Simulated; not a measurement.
# FeCe3P4, PBE: a self-consistent calculation at fixed positions

Program: an electronic-structure code (development build), plane waves with its own PAW datasets. The cell is a known structure type with other elements put in, then strained and with its atoms displaced. It was generated, and needn't be a real material.

## Input

Lengths are in Å, energies in eV and positions fractional. Keys for the starting density, mixing and convergence are left out.

```yaml
crystal:
  lattice:
    - [-0.005523, 5.353446, 0.005237]
    - [4.097776, -0.004246, 0.007798]
    - [2.032128, 2.667372, -7.364393]
  atoms:
    - { symbol: Fe, position: [0.002763, 0.512383, 0.985856] }
    - { symbol: Ce, position: [0.488497, 0.000872, 0.009981] }
    - { symbol: Ce, position: [0.804735, 0.820007, 0.387197] }
    - { symbol: Ce, position: [0.183072, 0.18947, 0.627838] }
    - { symbol: P, position: [0.456267, 0.603532, 0.753146] }
    - { symbol: P, position: [0.776477, 0.62773, 0.744644] }
    - { symbol: P, position: [0.537007, 0.390423, 0.258555] }
    - { symbol: P, position: [0.194179, 0.380849, 0.253286] }
kpoints:
  mp_grid: { grid: [4, 5, 3], shift: [0.5, 0.0, 0.5] }
magnetization:
  spin_polarized: false
scf:
  occupations: { method: fermi_dirac }
  lower_state_search: "off"
hamiltonian:
  pseudopotentials: { kind: paw }
  xc: pbe
basis:
  ecutwfc: 420
```

## Result

- Free energy: -27232.6351 eV per cell, -3404.0794 eV per atom (its zero depends on the PAW datasets)
- Energy extrapolated to zero smearing: -27232.3260 eV per cell
- Valence electrons: 72
- k-points at the start of the run: 30
- Spin: not polarised

Electrons near each atom are the smooth valence density's integral over a sphere (radii in Å: Fe 1.40, Ce 1.40, P 1.39). The spheres may overlap, only waves up to 11 Å⁻¹ are summed, and the values aren't ionic charges.

| Atom | Electrons |
|---|---|
| Fe 1 | 15.39 |
| Ce 2 | 9.44 |
| Ce 3 | 9.45 |
| Ce 4 | 9.42 |
| P 5 | 5.60 |
| P 6 | 5.58 |
| P 7 | 5.27 |
| P 8 | 5.29 |

Long-wave Fourier components of the smooth valence density, as its integral over the cell times exp(-iG·r), in electrons:

| h k l | d, Å | Re | Im |
|---|---|---|---|
| 0 0 1 | 7.371 | 10.1 | 1.40 |
| 1 0 0 | 5.035 | 7.00 | -0.58 |
| 1 0 1 | 5.029 | 6.91 | 0.16 |
| 0 1 0 | 3.952 | -9.39 | 0.86 |
| 0 1 1 | 3.944 | -9.02 | -0.86 |
| 0 0 2 | 3.685 | 8.98 | 1.74 |
| 1 0 -1 | 3.624 | -0.62 | -2.78 |
| 1 0 2 | 3.616 | -0.54 | 2.61 |
| 1 -1 0 | 3.257 | -1.94 | -0.16 |
| 1 1 1 | 3.251 | -2.77 | -0.17 |
| 0 1 -1 | 3.153 | -10.2 | 2.16 |
| 0 1 2 | 3.141 | -9.18 | -0.96 |
| 1 -1 1 | 2.981 | -22.0 | -1.37 |
| 1 1 0 | 2.979 | -21.9 | 0.64 |

This state isn't known to be the ground state.
